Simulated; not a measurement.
# CaIr, r2SCAN: a self-consistent calculation at fixed positions

Program: an electronic-structure code (development build), plane waves with its own PAW datasets. The cell is a known structure type with other elements put in, at an estimated volume. It was generated, and needn't be a real material.

## Input

Lengths are in Å, energies in eV and positions fractional. Keys for the starting density, mixing and convergence are left out.

```yaml
crystal:
  lattice:
    - [0.0, 2.57493106, 2.57493106]
    - [2.57493106, 0.0, 2.57493106]
    - [2.57493106, 2.57493106, 0.0]
  atoms:
    - { symbol: Ca, position: [0.0, 0.0, 0.0] }
    - { symbol: Ir, position: [0.5, 0.5, 0.5] }
kpoints:
  mp_grid: { grid: [6, 6, 6], shift: [0.0, 0.0, 0.0] }
magnetization:
  spin_polarized: false
scf:
  occupations: { method: gaussian, width: 0.0601 }
  lower_state_search: "off"
hamiltonian:
  pseudopotentials: { kind: paw }
  xc: r2scan
basis:
  ecutwfc: 500
```

## Result

- Free energy: -13767.8998 eV per cell, -6883.9499 eV per atom (its zero depends on the PAW datasets)
- Energy extrapolated to zero smearing: -13767.8977 eV per cell
- Valence electrons: 27
- k-points at the start of the run: 16
- Spin: not polarised

Electrons near each atom are the smooth valence density's integral over a sphere (radii in Å: Ca 1.40, Ir 1.40). The spheres may overlap, only waves up to 11 Å⁻¹ are summed, and the values aren't ionic charges.

| Atom | Electrons |
|---|---|
| Ca 1 | 9.28 |
| Ir 2 | 16.19 |

Long-wave Fourier components of the smooth valence density, as its integral over the cell times exp(-iG·r), in electrons:

| h k l | d, Å | Re | Im |
|---|---|---|---|
| 0 1 0 | 2.973 | -4.33 | 0.00 |
| 1 0 0 | 2.973 | -4.33 | 0.00 |
| 1 1 1 | 2.973 | -4.33 | 0.00 |
| 0 0 1 | 2.973 | -4.33 | 0.00 |
| 0 1 1 | 2.575 | 13.4 | 0.00 |
| 1 0 1 | 2.575 | 13.4 | 0.00 |
| 1 1 0 | 2.575 | 13.4 | 0.00 |
| 1 2 1 | 1.821 | 7.83 | 0.00 |
| 2 1 1 | 1.821 | 7.83 | 0.00 |
| 0 1 -1 | 1.821 | 7.83 | 0.00 |
| 1 0 -1 | 1.821 | 7.83 | 0.00 |
| 1 1 2 | 1.821 | 7.83 | 0.00 |
| 1 -1 0 | 1.821 | 7.83 | 0.00 |
| 0 1 2 | 1.553 | -1.02 | 0.00 |

This state isn't known to be the ground state.
